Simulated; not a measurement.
# Rh3Ca3Pb3, r2SCAN: a self-consistent calculation at fixed positions

Program: an electronic-structure code (development build), plane waves with its own PAW datasets. The cell is a known structure type with other elements put in, then strained and with its atoms displaced. It was generated, and needn't be a real material.

## Input

Lengths are in Å, energies in eV and positions fractional. Keys for the starting density, mixing and convergence are left out.

```yaml
crystal:
  lattice:
    - [7.955349, 0.072276, 0.007092]
    - [-3.915082, 6.857134, 0.025583]
    - [0.00351, 0.016648, 3.868427]
  atoms:
    - { symbol: Rh, position: [0.349572, 0.676874, 0.019862] }
    - { symbol: Rh, position: [0.677233, 0.337348, 0.034497] }
    - { symbol: Ca, position: [0.573109, 0.985788, 0.465459] }
    - { symbol: Ca, position: [0.39486, 0.398383, 0.530829] }
    - { symbol: Ca, position: [0.996514, 0.599789, 0.529432] }
    - { symbol: Pb, position: [0.267181, 0.984333, 0.010618] }
    - { symbol: Pb, position: [0.713771, 0.731753, 0.020113] }
    - { symbol: Pb, position: [0.011269, 0.253449, 0.972701] }
    - { symbol: Rh, position: [0.984383, 0.989333, 0.522817] }
kpoints:
  mp_grid: { grid: [3, 3, 5], shift: [0.0, 0.5, 0.0] }
magnetization:
  spin_polarized: false
scf:
  occupations: { method: fermi_dirac }
  lower_state_search: "off"
hamiltonian:
  pseudopotentials: { kind: paw }
  xc: r2scan
basis:
  ecutwfc: 500
```

## Result

- Free energy: -60477.2168 eV per cell, -6719.6908 eV per atom (its zero depends on the PAW datasets)
- Energy extrapolated to zero smearing: -60477.1294 eV per cell
- Valence electrons: 123
- k-points at the start of the run: 23
- Spin: not polarised

Electrons near each atom are the smooth valence density's integral over a sphere (radii in Å: Rh 1.40, Ca 1.40, Pb 1.40). The spheres may overlap, only waves up to 11 Å⁻¹ are summed, and the values aren't ionic charges.

| Atom | Electrons |
|---|---|
| Rh 1 | 16.25 |
| Rh 2 | 16.11 |
| Ca 3 | 8.52 |
| Ca 4 | 8.45 |
| Ca 5 | 8.44 |
| Pb 6 | 12.13 |
| Pb 7 | 12.15 |
| Pb 8 | 12.12 |
| Rh 9 | 16.23 |

Long-wave Fourier components of the smooth valence density, as its integral over the cell times exp(-iG·r), in electrons:

| h k l | d, Å | Re | Im |
|---|---|---|---|
| 1 0 0 | 6.944 | 1.62 | 0.50 |
| 0 1 0 | 6.892 | 5.63 | 3.53 |
| 1 -1 0 | 6.836 | 4.52 | 2.19 |
| 1 1 0 | 4.010 | 18.7 | -10.6 |
| 2 -1 0 | 3.977 | 20.7 | 5.52 |
| 1 -2 0 | 3.948 | 17.6 | -4.11 |
| 0 0 1 | 3.868 | 20.6 | -1.65 |
| 2 0 0 | 3.472 | 4.63 | 2.48 |
| 0 2 0 | 3.446 | 0.40 | 4.03 |
| 2 -2 0 | 3.418 | 2.70 | 8.53 |
| 1 0 1 | 3.388 | -11.3 | 6.59 |
| 0 1 1 | 3.386 | -10.2 | 0.25 |
| 1 0 -1 | 3.371 | -16.8 | -7.00 |
| 1 -1 -1 | 3.371 | -11.0 | -2.67 |

This state isn't known to be the ground state.
